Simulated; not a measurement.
# Ga4P4, r2SCAN: a self-consistent calculation at fixed positions

Program: an electronic-structure code (development build), plane waves with its own PAW datasets. The cell is a known structure type with other elements put in, at an estimated volume, with no exact symmetry. It was generated, and needn't be a real material.

## Input

Lengths are in Å, energies in eV and positions fractional. Keys for the starting density, mixing and convergence are left out.

```yaml
crystal:
  lattice:
    - [-5.41422543, -0.00601741, 0.01017408]
    - [-0.01017408, 0.02063126, 5.4888159]
    - [2.70804308, 5.42400561, 2.75995217]
  atoms:
    - { symbol: Ga, position: [0.000131, 0.988086, 0.014395] }
    - { symbol: Ga, position: [0.512592, 0.494047, 0.99675] }
    - { symbol: Ga, position: [0.795212, 0.722533, 0.544296] }
    - { symbol: Ga, position: [0.270809, 0.249354, 0.475273] }
    - { symbol: P, position: [0.864739, 0.058896, 0.287412] }
    - { symbol: P, position: [0.371201, 0.732474, 0.232769] }
    - { symbol: P, position: [0.609837, 0.870561, 0.743265] }
    - { symbol: P, position: [0.14723, 0.40364, 0.751032] }
kpoints:
  mp_grid: { grid: [4, 4, 4], shift: [0.0, 0.0, 0.0] }
magnetization:
  spin_polarized: false
scf:
  occupations: { method: tetrahedron }
  lower_state_search: "off"
hamiltonian:
  pseudopotentials: { kind: paw }
  xc: r2scan
basis:
  ecutwfc: 500
```

## Result

- Free energy: -18198.2297 eV per cell, -2274.7787 eV per atom (its zero depends on the PAW datasets)
- Valence electrons: 72
- k-points at the start of the run: 36
- Spin: not polarised

Electrons near each atom are the smooth valence density's integral over a sphere (radii in Å: Ga 1.40, P 1.39). The spheres may overlap, only waves up to 11 Å⁻¹ are summed, and the values aren't ionic charges.

| Atom | Electrons |
|---|---|
| Ga 1 | 12.51 |
| Ga 2 | 12.26 |
| Ga 3 | 12.82 |
| Ga 4 | 12.03 |
| P 5 | 4.80 |
| P 6 | 4.80 |
| P 7 | 4.76 |
| P 8 | 4.86 |

Long-wave Fourier components of the smooth valence density, as its integral over the cell times exp(-iG·r), in electrons:

| h k l | d, Å | Re | Im |
|---|---|---|---|
| 0 0 1 | 5.411 | -0.05 | 0.67 |
| 0 1 1 | 4.910 | -2.12 | -3.56 |
| 0 1 0 | 4.880 | 0.48 | 3.01 |
| 1 0 -1 | 4.846 | 1.79 | 1.03 |
| 1 0 0 | 4.838 | 1.05 | 0.02 |
| 1 1 0 | 3.862 | -0.58 | 2.89 |
| 1 -1 -1 | 3.847 | 0.97 | 2.45 |
| 1 1 1 | 3.149 | 35.6 | -11.3 |
| 1 -1 -2 | 3.146 | 37.3 | -11.3 |
| 1 1 -1 | 3.138 | 37.0 | 6.84 |
| 1 -1 0 | 3.125 | 35.1 | 0.37 |
| 0 1 2 | 3.025 | 6.00 | -2.65 |
| 1 0 -2 | 3.005 | -5.20 | 2.68 |
| 0 1 -1 | 3.004 | 3.87 | 4.10 |

This state isn't known to be the ground state.
